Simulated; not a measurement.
# Ba3In2Br2O5, r2SCAN: a self-consistent calculation at fixed positions

Program: an electronic-structure code (development build), plane waves with its own PAW datasets. The cell is a slab in vacuum. It was generated, and needn't be a real material.

## Input

Lengths are in Å, energies in eV and positions fractional. Keys for the starting density, mixing and convergence are left out.

```yaml
crystal:
  lattice:
    - [9.294064, 0.0, 0.0]
    - [-1.293641, 13.094705, 0.0]
    - [0.0, 0.0, 11.98331]
  atoms:
    - { symbol: Ba, position: [0.346806, 0.007405, 0.0528] }
    - { symbol: Ba, position: [0.985221, 0.333289, 0.140875] }
    - { symbol: Ba, position: [0.319762, 0.717647, 0.121449] }
    - { symbol: In, position: [0.036275, 0.835232, 0.021738] }
    - { symbol: In, position: [0.668895, 0.174866, 0.0909] }
    - { symbol: Br, position: [0.012907, 0.603869, 0.075007] }
    - { symbol: Br, position: [0.688507, 0.414066, 0.038854] }
    - { symbol: O, position: [0.841258, 0.838763, 0.096541] }
    - { symbol: O, position: [0.532649, 0.822965, 0.015356] }
    - { symbol: O, position: [0.872042, 0.184138, 0.005666] }
    - { symbol: O, position: [0.166046, 0.193784, 0.09183] }
    - { symbol: O, position: [0.656594, 0.012604, 0.12916] }
kpoints:
  mp_grid: { grid: [2, 2, 1], shift: [0.0, 0.0, 0.0] }
magnetization:
  spin_polarized: false
scf:
  occupations: { method: gaussian, width: 0.2039 }
  lower_state_search: "off"
hamiltonian:
  pseudopotentials: { kind: paw }
  xc: r2scan
basis:
  ecutwfc: 500
```

## Result

- Free energy: -37537.3821 eV per cell, -3128.1152 eV per atom (its zero depends on the PAW datasets)
- Energy extrapolated to zero smearing: -37537.2126 eV per cell
- Valence electrons: 100
- k-points at the start of the run: 4
- Spin: not polarised

Electrons near each atom are the smooth valence density's integral over a sphere (radii in Å: Ba 1.40, In 1.40, Br 1.40, O 0.95). The spheres may overlap, only waves up to 11 Å⁻¹ are summed, and the values aren't ionic charges.

| Atom | Electrons |
|---|---|
| Ba 1 | 7.27 |
| Ba 2 | 7.31 |
| Ba 3 | 7.34 |
| In 4 | 11.47 |
| In 5 | 11.35 |
| Br 6 | 6.07 |
| Br 7 | 6.01 |
| O 8 | 5.39 |
| O 9 | 5.33 |
| O 10 | 5.43 |
| O 11 | 5.36 |
| O 12 | 5.34 |

Long-wave Fourier components of the smooth valence density, as its integral over the cell times exp(-iG·r), in electrons:

| h k l | d, Å | Re | Im |
|---|---|---|---|
| 0 1 0 | 13.095 | 20.1 | -0.26 |
| 0 0 1 | 11.983 | 82.6 | -40.8 |
| 1 0 0 | 9.249 | 11.3 | 10.5 |
| 0 1 1 | 8.840 | 14.5 | -4.77 |
| 0 1 -1 | 8.840 | 21.7 | 7.74 |
| 1 -1 0 | 7.931 | -25.0 | 0.37 |
| 1 0 1 | 7.322 | 13.1 | 5.26 |
| 1 0 -1 | 7.322 | 5.45 | 12.7 |
| 1 1 0 | 7.227 | 6.79 | 2.48 |
| 1 -1 1 | 6.614 | -13.3 | 9.67 |
| 1 -1 -1 | 6.614 | -24.2 | -16.2 |
| 0 2 0 | 6.547 | -19.7 | 4.12 |
| 1 1 1 | 6.189 | 10.1 | 3.42 |
| 1 1 -1 | 6.189 | 4.42 | 0.70 |

This state isn't known to be the ground state.
